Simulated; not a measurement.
# F6MnHg, PBE with spin-orbit coupling: a self-consistent calculation at fixed positions

Program: an electronic-structure code (development build), plane waves with its own PAW datasets. The cell is a known structure type with other elements put in, at an estimated volume. It was generated, and needn't be a real material.

## Input

Lengths are in Å, energies in eV and positions fractional. Keys for the starting density, mixing and convergence are left out.

```yaml
crystal:
  lattice:
    - [5.235198, 0.0, 0.0]
    - [-2.617599, 4.533816, 0.0]
    - [0.0, -3.022541, 4.8544]
  atoms:
    - { symbol: F, position: [0.2385, 0.857, 0.7855] }
    - { symbol: F, position: [0.9285, 0.167, 0.7855] }
    - { symbol: F, position: [0.6185, 0.547, 0.7855] }
    - { symbol: F, position: [0.7615, 0.143, 0.2145] }
    - { symbol: F, position: [0.0715, 0.833, 0.2145] }
    - { symbol: F, position: [0.3815, 0.453, 0.2145] }
    - { symbol: Mn, position: [0.0, 0.0, 0.0], spin: 4.5, spin_axis: [0.0, -0.52856, 0.8489] }
    - { symbol: Hg, position: [0.5, 0.0, 0.5] }
kpoints:
  mp_grid: { grid: [4, 5, 4], shift: [0.5, 0.5, 0.5] }
magnetization:
  noncollinear: true
  spin_orbit: true
scf:
  occupations: { method: fermi_dirac }
hamiltonian:
  pseudopotentials: { kind: paw_fr }
  xc: pbe
basis:
  ecutwfc: 420
```

## Result

- Free energy: -22602.0550 eV per cell, -2825.2569 eV per atom (its zero depends on the PAW datasets)
- Energy extrapolated to zero smearing: -22602.0547 eV per cell
- Valence electrons: 77
- k-points at the start of the run: 40
- Spin: spinor wavefunctions
- Total spin moment of the cell: about (0.0, -1.6, 2.5) μB

Electrons near each atom are the smooth valence density's integral over a sphere (radii in Å: F 0.96, Mn 1.40, Hg 1.40). The spheres may overlap, only waves up to 11 Å⁻¹ are summed, and the values aren't ionic charges. The spin moments are the program's own, under a smooth weight round each atom that overlaps its neighbours', so an atom can show some of a neighbour's spin and they needn't add up to the total.

| Atom | Electrons | Spin moment (x, y, z), μB |
|---|---|---|
| F 1 | 6.65 | 0.00, -0.08, 0.13 |
| F 2 | 6.65 | 0.00, -0.08, 0.13 |
| F 3 | 6.65 | 0.00, -0.08, 0.13 |
| F 4 | 6.65 | 0.00, -0.08, 0.13 |
| F 5 | 6.65 | 0.00, -0.08, 0.13 |
| F 6 | 6.65 | 0.00, -0.08, 0.13 |
| Mn 7 | 15.04 | 0.00, -1.42, 2.28 |
| Hg 8 | 18.33 | 0.00, 0.00, -0.01 |

Long-wave Fourier components of the smooth valence density, as its integral over the cell times exp(-iG·r), in electrons:

| h k l | d, Å | Re | Im |
|---|---|---|---|
| 0 0 1 | 4.854 | 4.73 | 0.00 |
| 1 0 0 | 4.329 | -0.59 | 0.00 |
| 1 -1 0 | 4.329 | -0.59 | 0.00 |
| 0 1 -1 | 4.329 | -0.59 | 0.00 |
| 0 1 0 | 3.849 | 27.9 | 0.00 |
| 1 0 -1 | 3.849 | 27.9 | 0.00 |
| 1 -1 1 | 3.849 | 27.9 | 0.00 |
| 1 0 1 | 2.839 | 21.0 | 0.00 |
| 1 -1 -1 | 2.839 | 21.0 | 0.00 |
| 0 1 -2 | 2.839 | 21.0 | 0.00 |
| 1 1 -1 | 2.618 | 5.66 | 0.00 |
| 1 -2 1 | 2.618 | 5.66 | 0.00 |
| 2 -1 0 | 2.618 | 5.66 | 0.00 |
| 0 1 1 | 2.450 | -3.11 | 0.00 |

This state isn't known to be the ground state.
